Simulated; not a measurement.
# W3Al6, HSE06: a self-consistent calculation at fixed positions

Program: an electronic-structure code (development build), plane waves with its own PAW datasets. The cell is strained, with displaced atoms. It was generated, and needn't be a real material.

## Input

Lengths are in Å, energies in eV and positions fractional. Keys for the starting density, mixing and convergence are left out.

```yaml
crystal:
  lattice:
    - [4.812663, 0.012766, 0.023653]
    - [-2.395276, 4.152612, -0.026404]
    - [0.032948, -0.023447, 6.698881]
  atoms:
    - { symbol: W, position: [0.466204, 0.466454, 0.152528] }
    - { symbol: W, position: [0.073676, 0.490457, 0.831833] }
    - { symbol: W, position: [0.492612, 0.00552, 0.490116] }
    - { symbol: Al, position: [0.824148, 0.158634, 0.158993] }
    - { symbol: Al, position: [0.668168, 0.879397, 0.852922] }
    - { symbol: Al, position: [0.864502, 0.652776, 0.468873] }
    - { symbol: Al, position: [0.139918, 0.81136, 0.171344] }
    - { symbol: Al, position: [0.347294, 0.189577, 0.833806] }
    - { symbol: Al, position: [0.160809, 0.306056, 0.509606] }
kpoints:
  mp_grid: { grid: [3, 3, 2], shift: [0, 0, 0] }
magnetization:
  spin_polarized: false
scf:
  occupations: { method: fermi_dirac }
hamiltonian:
  pseudopotentials: { kind: paw }
  xc: hse06
basis:
  ecutwfc: 420
```

## Result

The hybrid ran on the mesh above. Its free energy and density were then corrected to a 4×4×3 mesh, by adding the change that a PBE run showed between the two meshes.

- Free energy: -34382.4685 eV per cell, -3820.2743 eV per atom (its zero depends on the PAW datasets)
- Valence electrons: 60
- k-points at the start of the run: 10
- Spin: not polarised

Electrons near each atom are the smooth valence density's integral over a sphere (radii in Å: W 1.40, Al 1.40). The spheres may overlap, only waves up to 11 Å⁻¹ are summed, and the values aren't ionic charges.

| Atom | Electrons |
|---|---|
| W 1 | 12.56 |
| W 2 | 12.67 |
| W 3 | 12.51 |
| Al 4 | 2.65 |
| Al 5 | 2.63 |
| Al 6 | 2.51 |
| Al 7 | 2.66 |
| Al 8 | 2.79 |
| Al 9 | 2.66 |

Long-wave Fourier components of the smooth valence density, as its integral over the cell times exp(-iG·r), in electrons:

| h k l | d, Å | Re | Im |
|---|---|---|---|
| 0 0 1 | 6.699 | 1.15 | -0.57 |
| 1 0 0 | 4.175 | -9.08 | -6.99 |
| 0 1 0 | 4.159 | -8.17 | -3.48 |
| 1 -1 0 | 4.156 | -7.68 | 4.12 |
| 1 0 1 | 3.551 | 8.67 | 10.2 |
| 1 -1 1 | 3.551 | 4.86 | -8.45 |
| 0 1 -1 | 3.545 | -15.6 | 0.03 |
| 1 0 -1 | 3.535 | 4.24 | -14.6 |
| 0 1 1 | 3.522 | -16.3 | -1.91 |
| 1 -1 -1 | 3.513 | 13.3 | 14.9 |
| 0 0 2 | 3.349 | 1.33 | 0.62 |
| 1 -1 2 | 2.623 | -7.66 | -12.8 |
| 1 0 2 | 2.619 | -5.52 | 10.8 |
| 0 1 -2 | 2.618 | 11.7 | -0.78 |

This state isn't known to be the ground state.
